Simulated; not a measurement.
# Ag2Cl2, r2SCAN: a self-consistent calculation at fixed positions

Program: an electronic-structure code (development build), plane waves with its own PAW datasets. The cell is a known structure type with other elements put in, at an estimated volume. It was generated, and needn't be a real material.

## Input

Lengths are in Å, energies in eV and positions fractional. Keys for the starting density, mixing and convergence are left out.

```yaml
crystal:
  lattice:
    - [4.492711, 0.0, 0.0]
    - [-2.246355, 3.890806, 0.0]
    - [0.0, 0.0, 7.317973]
  atoms:
    - { symbol: Ag, position: [0.3333, 0.6667, 0.0] }
    - { symbol: Ag, position: [0.6666, 0.3333, 0.5] }
    - { symbol: Cl, position: [0.3333, 0.6667, 0.37] }
    - { symbol: Cl, position: [0.6666, 0.3333, 0.87] }
kpoints:
  mp_grid: { grid: [5, 5, 3], shift: [0.0, 0.0, 0.0] }
magnetization:
  spin_polarized: false
scf:
  occupations: { method: fermi_dirac, width: 0.0134 }
  lower_state_search: "off"
hamiltonian:
  pseudopotentials: { kind: paw }
  xc: r2scan
basis:
  ecutwfc: 500
```

## Result

- Free energy: -17376.9938 eV per cell, -4344.2485 eV per atom (its zero depends on the PAW datasets)
- Energy extrapolated to zero smearing: -17376.9938 eV per cell
- Valence electrons: 52
- k-points at the start of the run: 18
- Spin: not polarised

Electrons near each atom are the smooth valence density's integral over a sphere (radii in Å: Ag 1.40, Cl 1.28). The spheres may overlap, only waves up to 11 Å⁻¹ are summed, and the values aren't ionic charges.

| Atom | Electrons |
|---|---|
| Ag 1 | 17.80 |
| Ag 2 | 17.80 |
| Cl 3 | 6.17 |
| Cl 4 | 6.17 |

Long-wave Fourier components of the smooth valence density, as its integral over the cell times exp(-iG·r), in electrons:

| h k l | d, Å | Re | Im |
|---|---|---|---|
| 0 1 0 | 3.891 | -19.4 | 0.00 |
| 1 0 0 | 3.891 | -19.4 | -0.01 |
| 1 -1 0 | 3.891 | -19.4 | -0.01 |
| 0 0 2 | 3.659 | 28.0 | 8.87 |
| 0 1 1 | 3.435 | 5.25 | 19.0 |
| 0 1 -1 | 3.435 | -5.25 | 19.0 |
| 1 0 1 | 3.435 | -5.24 | -19.0 |
| 1 0 -1 | 3.435 | 5.26 | -19.0 |
| 1 -1 1 | 3.435 | 5.24 | 19.0 |
| 1 -1 -1 | 3.435 | -5.26 | 19.0 |
| 0 1 2 | 2.666 | -11.4 | -2.85 |
| 0 1 -2 | 2.666 | -11.4 | 2.85 |
| 1 0 2 | 2.666 | -11.4 | -2.86 |
| 1 0 -2 | 2.666 | -11.4 | 2.85 |

This state isn't known to be the ground state.
